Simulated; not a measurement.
# KF6OsSb2, r2SCAN: a self-consistent calculation at fixed positions

Program: an electronic-structure code (development build), plane waves with its own PAW datasets. The cell is a known structure type with other elements put in, then strained and with its atoms displaced. It was generated, and needn't be a real material.

## Input

Lengths are in Å, energies in eV and positions fractional. Keys for the starting density, mixing and convergence are left out.

```yaml
crystal:
  lattice:
    - [0.159308, 4.212145, 4.27183]
    - [4.375397, 0.109457, 4.321681]
    - [4.245608, 4.132206, 0.239246]
  atoms:
    - { symbol: K, position: [0.483177, 0.494357, 0.529679] }
    - { symbol: F, position: [0.788263, 0.22014, 0.213792] }
    - { symbol: F, position: [0.216605, 0.785743, 0.221856] }
    - { symbol: F, position: [0.217292, 0.78215, 0.768995] }
    - { symbol: F, position: [0.777873, 0.225514, 0.755823] }
    - { symbol: F, position: [0.198192, 0.245551, 0.777383] }
    - { symbol: F, position: [0.796276, 0.773203, 0.230779] }
    - { symbol: Os, position: [0.003077, 0.031634, 0.984478] }
    - { symbol: Sb, position: [0.264006, 0.250677, 0.24286] }
    - { symbol: Sb, position: [0.762758, 0.728246, 0.767605] }
kpoints:
  mp_grid: { grid: [4, 4, 4], shift: [0.5, 0.0, 0.5] }
magnetization:
  spin_polarized: false
scf:
  occupations: { method: fermi_dirac, width: 0.0225 }
  lower_state_search: "off"
hamiltonian:
  pseudopotentials: { kind: paw }
  xc: r2scan
basis:
  ecutwfc: 500
```

## Result

- Free energy: -30788.6785 eV per cell, -3078.8678 eV per atom (its zero depends on the PAW datasets)
- Energy extrapolated to zero smearing: -30788.6734 eV per cell
- Valence electrons: 97
- k-points at the start of the run: 32
- Spin: not polarised

Electrons near each atom are the smooth valence density's integral over a sphere (radii in Å: K 1.40, F 0.96, Os 1.40, Sb 1.40). The spheres may overlap, only waves up to 11 Å⁻¹ are summed, and the values aren't ionic charges.

| Atom | Electrons |
|---|---|
| K 1 | 8.16 |
| F 2 | 6.87 |
| F 3 | 6.81 |
| F 4 | 6.76 |
| F 5 | 6.81 |
| F 6 | 6.94 |
| F 7 | 6.76 |
| Os 8 | 16.71 |
| Sb 9 | 12.78 |
| Sb 10 | 12.78 |

Long-wave Fourier components of the smooth valence density, as its integral over the cell times exp(-iG·r), in electrons:

| h k l | d, Å | Re | Im |
|---|---|---|---|
| 1 1 1 | 5.013 | 11.8 | -1.19 |
| 0 1 0 | 4.839 | 9.52 | -2.90 |
| 1 0 0 | 4.770 | 14.4 | -0.90 |
| 0 0 1 | 4.646 | 12.6 | 2.54 |
| 0 1 1 | 4.223 | 8.99 | -4.00 |
| 1 1 0 | 4.167 | 9.05 | -1.23 |
| 1 0 1 | 4.114 | 8.90 | 2.22 |
| 1 2 1 | 3.073 | 22.0 | -1.38 |
| 2 1 1 | 2.996 | 22.5 | -3.40 |
| 1 1 2 | 2.954 | 20.9 | -5.92 |
| 1 -1 0 | 2.940 | 21.3 | -0.31 |
| 1 0 -1 | 2.869 | 21.4 | -0.73 |
| 0 1 -1 | 2.863 | 19.8 | 0.97 |
| 1 2 2 | 2.602 | 0.68 | -1.43 |

This state isn't known to be the ground state.
